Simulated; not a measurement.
# ThSi2Mn2, RPBE with spin-orbit coupling: a self-consistent calculation at fixed positions

Program: an electronic-structure code (development build), plane waves with its own PAW datasets. The cell matches entry 2310520 of the Crystallography Open Database, at 1.039 times its volume per atom.

## Input

Lengths are in Å, energies in eV and positions fractional. Keys for the starting density, mixing and convergence are left out.

```yaml
crystal:
  lattice:
    - [0.0, 4.072234, 0.0]
    - [4.072234, 0.0, 0.0]
    - [2.036117, 2.036117, -5.313349]
  atoms:
    - { symbol: Th, position: [0.0, 0.0, 0.0] }
    - { symbol: Si, position: [0.386, 0.386, 0.228] }
    - { symbol: Si, position: [0.614, 0.614, 0.772] }
    - { symbol: Mn, position: [0.75, 0.25, 0.5] }
    - { symbol: Mn, position: [0.25, 0.75, 0.5] }
kpoints:
  mp_grid: { grid: [5, 5, 4], shift: [0.5, 0.5, 0.5] }
magnetization:
  noncollinear: true
  spin_orbit: true
scf:
  occupations: { method: fermi_dirac }
hamiltonian:
  pseudopotentials: { kind: paw_fr }
  xc: rpbe
basis:
  ecutwfc: 420
```

## Result

- Free energy: -22412.1180 eV per cell, -4482.4236 eV per atom (its zero depends on the PAW datasets)
- Energy extrapolated to zero smearing: -22411.9736 eV per cell
- Valence electrons: 50
- k-points at the start of the run: 30
- Spin: spinor wavefunctions, with every site's spin moment under 0.01 μB

Electrons near each atom are the smooth valence density's integral over a sphere (radii in Å: Th 1.40, Si 1.40, Mn 1.40). The spheres may overlap, only waves up to 11 Å⁻¹ are summed, and the values aren't ionic charges.

| Atom | Electrons |
|---|---|
| Th 1 | 8.52 |
| Si 2 | 3.65 |
| Si 3 | 3.65 |
| Mn 4 | 14.54 |
| Mn 5 | 14.54 |

Long-wave Fourier components of the smooth valence density, as its integral over the cell times exp(-iG·r), in electrons:

| h k l | d, Å | Re | Im |
|---|---|---|---|
| 0 0 1 | 5.313 | -17.6 | 0.00 |
| 0 1 0 | 3.803 | 2.94 | 0.00 |
| 0 1 1 | 3.803 | 2.94 | 0.00 |
| 1 0 0 | 3.803 | 2.94 | 0.00 |
| 1 0 1 | 3.803 | 2.94 | 0.00 |
| 1 1 1 | 2.880 | -14.9 | 0.00 |
| 1 -1 0 | 2.880 | -14.9 | 0.00 |
| 0 1 2 | 2.673 | 3.70 | 0.00 |
| 0 1 -1 | 2.673 | 3.70 | 0.00 |
| 1 0 2 | 2.673 | 3.70 | 0.00 |
| 1 0 -1 | 2.673 | 3.70 | 0.00 |
| 0 0 2 | 2.657 | 20.5 | 0.00 |
| 1 1 0 | 2.532 | 21.1 | 0.00 |
| 1 1 2 | 2.532 | 21.1 | 0.00 |

A later search on this cell and these settings reached a state 180 meV per atom lower, so the state above isn't the ground state.
